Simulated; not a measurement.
# LaTl, HSE06: a self-consistent calculation at fixed positions

Program: an electronic-structure code (development build), plane waves with its own PAW datasets. The cell is a known structure type with other elements put in, at an estimated volume. It was generated, and needn't be a real material.

## Input

Lengths are in Å, energies in eV and positions fractional. Keys for the starting density, mixing and convergence are left out.

```yaml
crystal:
  lattice:
    - [3.876511, 0.0, 0.0]
    - [0.0, 3.876511, 0.0]
    - [0.0, 0.0, 3.876511]
  atoms:
    - { symbol: La, position: [0.5, 0.5, 0.5] }
    - { symbol: Tl, position: [0.0, 0.0, 0.0] }
kpoints:
  mp_grid: { grid: [3, 3, 3], shift: [0, 0, 0] }
magnetization:
  spin_polarized: false
scf:
  occupations: { method: fermi_dirac }
hamiltonian:
  pseudopotentials: { kind: paw }
  xc: hse06
basis:
  ecutwfc: 420
```

## Result

The hybrid ran on the mesh above. Its free energy and density were then corrected to a 5×5×5 mesh, by adding the change that a PBE run showed between the two meshes.

- Free energy: -17703.2115 eV per cell, -8851.6058 eV per atom (its zero depends on the PAW datasets)
- Valence electrons: 24
- k-points at the start of the run: 4
- Spin: not polarised

Electrons near each atom are the smooth valence density's integral over a sphere (radii in Å: La 1.40, Tl 1.40). The spheres may overlap, only waves up to 11 Å⁻¹ are summed, and the values aren't ionic charges.

| Atom | Electrons |
|---|---|
| La 1 | 8.20 |
| Tl 2 | 11.42 |

Long-wave Fourier components of the smooth valence density, as its integral over the cell times exp(-iG·r), in electrons:

| h k l | d, Å | Re | Im |
|---|---|---|---|
| 0 0 1 | 3.877 | 3.07 | 0.00 |
| 0 1 0 | 3.877 | 3.07 | 0.00 |
| 1 0 0 | 3.877 | 3.07 | 0.00 |
| 0 1 1 | 2.741 | 9.50 | 0.00 |
| 0 1 -1 | 2.741 | 9.50 | 0.00 |
| 1 0 1 | 2.741 | 9.50 | 0.00 |
| 1 0 -1 | 2.741 | 9.50 | 0.00 |
| 1 1 0 | 2.741 | 9.50 | 0.00 |
| 1 -1 0 | 2.741 | 9.50 | 0.00 |
| 1 1 1 | 2.238 | 2.46 | 0.00 |
| 1 1 -1 | 2.238 | 2.46 | 0.00 |
| 1 -1 1 | 2.238 | 2.46 | 0.00 |
| 1 -1 -1 | 2.238 | 2.46 | 0.00 |
| 0 0 2 | 1.938 | 4.86 | 0.00 |

This state isn't known to be the ground state.
